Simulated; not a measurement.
# VBr2, PBE with spin-orbit coupling: a self-consistent calculation at fixed positions

Program: an electronic-structure code (development build), plane waves with its own PAW datasets. The cell is a known structure type with other elements put in, at an estimated volume. It was generated, and needn't be a real material.

## Input

Lengths are in Å, energies in eV and positions fractional. Keys for the starting density, mixing and convergence are left out.

```yaml
crystal:
  lattice:
    - [3.780106, 0.0, 0.0]
    - [-1.890053, 3.273672, 0.0]
    - [0.0, 0.0, 6.23344]
  atoms:
    - { symbol: V, position: [0.0, 0.0, 0.0], spin: 2, spin_axis: [0.0, 0.0, 1.0] }
    - { symbol: Br, position: [0.6667, 0.3333, 0.2381] }
    - { symbol: Br, position: [0.3333, 0.6667, 0.7619] }
kpoints:
  mp_grid: { grid: [6, 6, 3], shift: [0.0, 0.0, 0.0] }
magnetization:
  noncollinear: true
  spin_orbit: true
scf:
  occupations: { method: cold, width: 0.1026 }
hamiltonian:
  pseudopotentials: { kind: paw_fr }
  xc: pbe
basis:
  ecutwfc: 420
```

## Result

- Free energy: -8482.0692 eV per cell, -2827.3564 eV per atom (its zero depends on the PAW datasets)
- Energy extrapolated to zero smearing: -8482.0692 eV per cell
- Valence electrons: 27
- k-points at the start of the run: 34
- Spin: spinor wavefunctions
- Total spin moment of the cell: about (0.0, 0.0, 3.0) μB

Electrons near each atom are the smooth valence density's integral over a sphere (radii in Å: V 1.40, Br 1.40). The spheres may overlap, only waves up to 11 Å⁻¹ are summed, and the values aren't ionic charges. The spin moments are the program's own, under a smooth weight round each atom that overlaps its neighbours', so an atom can show some of a neighbour's spin and they needn't add up to the total.

| Atom | Electrons | Spin moment (x, y, z), μB |
|---|---|---|
| V 1 | 11.94 | 0.00, 0.00, 2.39 |
| Br 2 | 6.14 | 0.00, 0.00, 0.02 |
| Br 3 | 6.14 | 0.00, 0.00, 0.02 |

Long-wave Fourier components of the smooth valence density, as its integral over the cell times exp(-iG·r), in electrons:

| h k l | d, Å | Re | Im |
|---|---|---|---|
| 0 0 1 | 6.233 | 12.3 | 0.00 |
| 0 1 0 | 3.274 | 5.54 | 0.00 |
| 1 0 0 | 3.274 | 5.54 | 0.00 |
| 1 -1 0 | 3.274 | 5.54 | 0.00 |
| 0 0 2 | 3.117 | 2.61 | 0.00 |
| 0 1 1 | 2.898 | 3.34 | 0.00 |
| 0 1 -1 | 2.898 | 12.5 | 0.00 |
| 1 0 1 | 2.898 | 12.5 | 0.00 |
| 1 0 -1 | 2.898 | 3.34 | 0.00 |
| 1 -1 1 | 2.898 | 3.34 | 0.00 |
| 1 -1 -1 | 2.898 | 12.5 | 0.00 |
| 0 1 2 | 2.257 | 7.55 | 0.00 |
| 0 1 -2 | 2.257 | 8.31 | 0.00 |
| 1 0 2 | 2.257 | 8.31 | 0.00 |

This state isn't known to be the ground state.
